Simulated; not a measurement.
# Cr7S6, a composed functional: a self-consistent calculation at fixed positions

Program: an electronic-structure code (development build), plane waves with its own PAW datasets. The system is an isolated atom, molecule or cluster in a periodic box.

## Input

Lengths are in Å, energies in eV and positions fractional. Keys for the starting density, mixing and convergence are left out.

```yaml
crystal:
  lattice:
    - [14.801092, 0.0, 0.0]
    - [0.0, 16.715366, 0.0]
    - [0.0, 0.0, 16.298345]
  atoms:
    - { symbol: Cr, position: [0.656315008, 0.414379334, 0.630547444] }
    - { symbol: Cr, position: [0.428962086, 0.448369849, 0.687887743] }
    - { symbol: S, position: [0.545721397, 0.519923171, 0.631435389] }
    - { symbol: S, position: [0.399752237, 0.416468083, 0.566019452] }
    - { symbol: S, position: [0.593445616, 0.386851183, 0.499093916] }
    - { symbol: Cr, position: [0.478946102, 0.304325578, 0.550216797] }
    - { symbol: Cr, position: [0.5471263, 0.559555398, 0.312112257] }
    - { symbol: Cr, position: [0.343684992, 0.589793006, 0.381206028] }
    - { symbol: Cr, position: [0.493829743, 0.496492239, 0.503328742] }
    - { symbol: Cr, position: [0.5135696, 0.695674422, 0.461289046] }
    - { symbol: S, position: [0.597727237, 0.58343733, 0.438163043] }
    - { symbol: S, position: [0.407066755, 0.614860356, 0.508393411] }
    - { symbol: S, position: [0.445767452, 0.48447265, 0.376262578] }
kpoints:
  mp_grid: { grid: [1, 1, 1], shift: [0.0, 0.0, 0.0] }
magnetization:
  spin_polarized: false
scf:
  occupations: { method: fermi_dirac, width: 0.0264 }
  lower_state_search: "off"
hamiltonian:
  pseudopotentials: { kind: paw }
  xc: { exchange: { rpw86: 0.82, slater: 0.18 }, correlation: pbe }
basis:
  ecutwfc: 420
```

## Result

- Free energy: -29082.2051 eV per cell, -2237.0927 eV per atom (its zero depends on the PAW datasets)
- Energy extrapolated to zero smearing: -29082.1004 eV per cell
- Valence electrons: 134
- k-points at the start of the run: 1
- Spin: not polarised

Electrons near each atom are the smooth valence density's integral over a sphere (radii in Å: Cr 1.40, S 1.32). The spheres may overlap, only waves up to 11 Å⁻¹ are summed, and the values aren't ionic charges.

| Atom | Electrons |
|---|---|
| Cr 1 | 12.92 |
| Cr 2 | 13.29 |
| S 3 | 5.41 |
| S 4 | 5.67 |
| S 5 | 5.34 |
| Cr 6 | 13.10 |
| Cr 7 | 13.22 |
| Cr 8 | 13.04 |
| Cr 9 | 14.03 |
| Cr 10 | 13.16 |
| S 11 | 5.44 |
| S 12 | 5.44 |
| S 13 | 5.52 |

Long-wave Fourier components of the smooth valence density, as its integral over the cell times exp(-iG·r), in electrons:

| h k l | d, Å | Re | Im |
|---|---|---|---|
| 0 1 0 | 16.715 | -103 | 0.86 |
| 0 0 1 | 16.298 | -101 | 2.56 |
| 1 0 0 | 14.801 | -112 | -3.41 |
| 0 1 1 | 11.669 | 101 | -2.97 |
| 0 1 -1 | 11.669 | 47.4 | 1.11 |
| 1 1 0 | 11.081 | 90.9 | 1.73 |
| 1 -1 0 | 11.081 | 78.6 | 3.72 |
| 1 0 1 | 10.957 | 79.0 | 1.16 |
| 1 0 -1 | 10.957 | 90.4 | 4.13 |
| 1 1 1 | 9.164 | -82.3 | -0.65 |
| 1 1 -1 | 9.164 | -50.0 | -1.74 |
| 1 -1 1 | 9.164 | -30.2 | -1.30 |
| 1 -1 -1 | 9.164 | -81.4 | -4.36 |
| 0 2 0 | 8.358 | 42.0 | -1.04 |

This state isn't known to be the ground state.
